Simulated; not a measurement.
# ZnRh2Se4, LDA with spin-orbit coupling: a self-consistent calculation at fixed positions

Program: an electronic-structure code (development build), plane waves with its own PAW datasets. The cell is a known structure type with other elements put in, at an estimated volume. It was generated, and needn't be a real material.

## Input

Lengths are in Å, energies in eV and positions fractional. Keys for the starting density, mixing and convergence are left out.

```yaml
crystal:
  lattice:
    - [0.0, 5.424332, 0.0]
    - [5.424332, 0.0, 0.0]
    - [2.712166, 2.712166, -5.37209]
  atoms:
    - { symbol: Zn, position: [0.0, 0.0, 0.0] }
    - { symbol: Rh, position: [0.75, 0.25, 0.5] }
    - { symbol: Se, position: [0.38, 0.39, 0.74] }
    - { symbol: Se, position: [0.61, 0.12, 0.26] }
    - { symbol: Se, position: [0.88, 0.87, 0.74] }
    - { symbol: Se, position: [0.13, 0.62, 0.26] }
    - { symbol: Rh, position: [0.5, 0.5, 0.0] }
kpoints:
  mp_grid: { grid: [4, 4, 4], shift: [0.0, 0.0, 0.5] }
magnetization:
  noncollinear: true
  spin_orbit: true
scf:
  occupations: { method: fermi_dirac, width: 0.0381 }
hamiltonian:
  pseudopotentials: { kind: paw_fr }
  xc: lda
basis:
  ecutwfc: 420
```

## Result

- Free energy: -37341.4384 eV per cell, -5334.4912 eV per atom (its zero depends on the PAW datasets)
- Energy extrapolated to zero smearing: -37341.4251 eV per cell
- Valence electrons: 110
- k-points at the start of the run: 12
- Spin: spinor wavefunctions, with every site's spin moment under 0.01 μB

Electrons near each atom are the smooth valence density's integral over a sphere (radii in Å: Zn 1.40, Rh 1.40, Se 1.40). The spheres may overlap, only waves up to 11 Å⁻¹ are summed, and the values aren't ionic charges.

| Atom | Electrons |
|---|---|
| Zn 1 | 11.51 |
| Rh 2 | 16.46 |
| Se 3 | 15.19 |
| Se 4 | 15.19 |
| Se 5 | 15.19 |
| Se 6 | 15.19 |
| Rh 7 | 16.47 |

Long-wave Fourier components of the smooth valence density, as its integral over the cell times exp(-iG·r), in electrons:

| h k l | d, Å | Re | Im |
|---|---|---|---|
| 0 0 1 | 5.372 | 6.98 | 0.00 |
| 0 1 0 | 4.842 | -4.96 | -12.7 |
| 0 1 1 | 4.842 | -4.96 | 12.7 |
| 1 0 0 | 4.842 | -4.96 | 12.7 |
| 1 0 1 | 4.842 | -4.96 | -12.7 |
| 1 1 1 | 3.836 | 9.38 | 0.00 |
| 1 -1 0 | 3.836 | 9.38 | 0.00 |
| 1 1 0 | 3.122 | 30.6 | 44.3 |
| 1 1 2 | 3.122 | 30.6 | -44.3 |
| 1 -1 1 | 3.122 | 30.6 | 44.3 |
| 1 -1 -1 | 3.122 | 30.6 | -44.3 |
| 0 1 2 | 2.989 | -1.14 | -11.4 |
| 0 1 -1 | 2.989 | -1.14 | 11.4 |
| 1 0 2 | 2.989 | -1.14 | 11.4 |

This state isn't known to be the ground state.
